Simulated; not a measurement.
# ClPbF5, BLYP: a self-consistent calculation at fixed positions

Program: an electronic-structure code (development build), plane waves with its own PAW datasets. The cell is a known structure type with other elements put in, at an estimated volume. It was generated, and needn't be a real material.

## Input

Lengths are in Å, energies in eV and positions fractional. Keys for the starting density, mixing and convergence are left out.

```yaml
crystal:
  lattice:
    - [0.0, 0.0, 3.836863]
    - [3.935411, -3.315426, 1.918432]
    - [3.935411, 3.315426, -1.918432]
  atoms:
    - { symbol: Cl, position: [0.0, 0.0, 0.0] }
    - { symbol: Pb, position: [0.0, 0.5, 0.5] }
    - { symbol: F, position: [0.0, 0.74, 0.74] }
    - { symbol: F, position: [0.0, 0.26, 0.26] }
    - { symbol: F, position: [0.5, 0.5, 0.5] }
    - { symbol: F, position: [0.71, 0.79, 0.21] }
    - { symbol: F, position: [0.29, 0.21, 0.79] }
kpoints:
  mp_grid: { grid: [5, 4, 4], shift: [0.5, 0.5, 0.5] }
magnetization:
  spin_polarized: false
scf:
  occupations: { method: fermi_dirac }
  lower_state_search: "off"
hamiltonian:
  pseudopotentials: { kind: paw }
  xc: blyp
basis:
  ecutwfc: 420
```

## Result

- Free energy: -17063.4141 eV per cell, -2437.6306 eV per atom (its zero depends on the PAW datasets)
- Energy extrapolated to zero smearing: -17063.3591 eV per cell
- Valence electrons: 56
- k-points at the start of the run: 26
- Spin: not polarised

Electrons near each atom are the smooth valence density's integral over a sphere (radii in Å: Cl 1.28, Pb 1.40, F 0.96). The spheres may overlap, only waves up to 11 Å⁻¹ are summed, and the values aren't ionic charges.

| Atom | Electrons |
|---|---|
| Cl 1 | 5.96 |
| Pb 2 | 13.32 |
| F 3 | 6.76 |
| F 4 | 6.76 |
| F 5 | 6.91 |
| F 6 | 6.75 |
| F 7 | 6.75 |

Long-wave Fourier components of the smooth valence density, as its integral over the cell times exp(-iG·r), in electrons:

| h k l | d, Å | Re | Im |
|---|---|---|---|
| 0 0 1 | 5.071 | -9.23 | 0.00 |
| 0 1 0 | 5.071 | -9.23 | 0.00 |
| 0 1 1 | 3.935 | 20.0 | 0.00 |
| 1 0 -1 | 3.449 | -11.0 | 0.00 |
| 1 1 0 | 3.449 | -11.0 | 0.00 |
| 1 0 0 | 3.321 | 14.7 | 0.00 |
| 1 1 -1 | 3.321 | 14.7 | 0.00 |
| 0 1 -1 | 3.315 | 18.8 | 0.00 |
| 1 -1 -1 | 2.538 | -8.31 | 0.00 |
| 1 0 -2 | 2.538 | -8.31 | 0.00 |
| 1 1 1 | 2.538 | -8.31 | 0.00 |
| 1 2 0 | 2.538 | -8.31 | 0.00 |
| 0 0 2 | 2.536 | -4.74 | 0.00 |
| 0 2 0 | 2.536 | -4.74 | 0.00 |

This state isn't known to be the ground state.
